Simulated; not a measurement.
# Eu6Mo2O6N2, r2SCAN: a self-consistent calculation at fixed positions

Program: an electronic-structure code (development build), plane waves with its own PAW datasets. The cell is a slab in vacuum. It was generated, and needn't be a real material.

## Input

Lengths are in Å, energies in eV and positions fractional. Keys for the starting density, mixing and convergence are left out.

```yaml
crystal:
  lattice:
    - [9.694179, 0.0, 0.0]
    - [-0.440393, -7.205331, 0.0]
    - [0.0, 0.0, 21.40735362]
  atoms:
    - { symbol: Eu, position: [0.104524, 0.347385, 0.58505403] }
    - { symbol: Eu, position: [0.888737, 0.679302, 0.4662722] }
    - { symbol: Eu, position: [0.388378, 0.332521, 0.46579485] }
    - { symbol: Eu, position: [0.592513, 0.707088, 0.57926798] }
    - { symbol: Mo, position: [0.242875, 0.848141, 0.52565825] }
    - { symbol: Mo, position: [0.738578, 0.19367, 0.52536274] }
    - { symbol: O, position: [0.081883, 0.716792, 0.54735543] }
    - { symbol: O, position: [0.828082, 0.324618, 0.46366397] }
    - { symbol: O, position: [0.317595, 0.694167, 0.45613088] }
    - { symbol: O, position: [0.575612, 0.324603, 0.55128662] }
    - { symbol: Eu, position: [0.542184, 0.856955, 0.40337388] }
    - { symbol: Eu, position: [0.022371, 0.158279, 0.39705982] }
    - { symbol: "N", position: [0.880666, 0.193862, 0.60294018] }
    - { symbol: "N", position: [0.375275, 0.845287, 0.6005703] }
    - { symbol: O, position: [0.195991, 0.111514, 0.49796589] }
    - { symbol: O, position: [0.698638, 0.927475, 0.50086054] }
kpoints:
  mp_grid: { grid: [2, 3, 1], shift: [0.5, 0.5, 0.0] }
magnetization:
  spin_polarized: false
scf:
  occupations: { method: fermi_dirac }
hamiltonian:
  pseudopotentials: { kind: paw }
  xc: r2scan
efield:
  axis: 3
  dipole_correction: true
basis:
  ecutwfc: 500
```

## Result

- Free energy: -66753.1008 eV per cell, -4172.0688 eV per atom (its zero depends on the PAW datasets)
- Energy extrapolated to zero smearing: -66752.5101 eV per cell
- Valence electrons: 176
- k-points at the start of the run: 3
- Spin: not polarised

Electrons near each atom are the smooth valence density's integral over a sphere (radii in Å: Eu 1.40, Mo 1.40, O 0.95, N 1.02). The spheres may overlap, only waves up to 11 Å⁻¹ are summed, and the values aren't ionic charges.

| Atom | Electrons |
|---|---|
| Eu 1 | 14.71 |
| Eu 2 | 14.66 |
| Eu 3 | 14.65 |
| Eu 4 | 14.71 |
| Mo 5 | 12.89 |
| Mo 6 | 12.98 |
| O 7 | 5.69 |
| O 8 | 5.71 |
| O 9 | 5.57 |
| O 10 | 5.60 |
| Eu 11 | 14.66 |
| Eu 12 | 14.66 |
| N 13 | 4.54 |
| N 14 | 4.59 |
| O 15 | 5.61 |
| O 16 | 5.65 |

Long-wave Fourier components of the smooth valence density, as its integral over the cell times exp(-iG·r), in electrons:

| h k l | d, Å | Re | Im |
|---|---|---|---|
| 0 0 1 | 21.407 | -159 | 0.77 |
| 0 0 2 | 10.704 | 115 | -2.64 |
| 1 0 0 | 9.676 | -0.23 | 0.46 |
| 1 0 1 | 8.817 | 2.14 | -1.21 |
| 1 0 -1 | 8.817 | -0.58 | 0.25 |
| 0 1 0 | 7.205 | 8.21 | -0.61 |
| 1 0 2 | 7.178 | -4.00 | 1.56 |
| 1 0 -2 | 7.178 | 0.16 | -0.47 |
| 0 0 3 | 7.136 | -60.9 | 5.14 |
| 0 1 1 | 6.829 | -6.60 | -8.63 |
| 0 1 -1 | 6.829 | -5.55 | 8.83 |
| 0 1 2 | 5.977 | 1.82 | 13.9 |
| 0 1 -2 | 5.977 | 0.36 | -11.9 |
| 1 -1 0 | 5.956 | -3.05 | 26.4 |

This state isn't known to be the ground state.
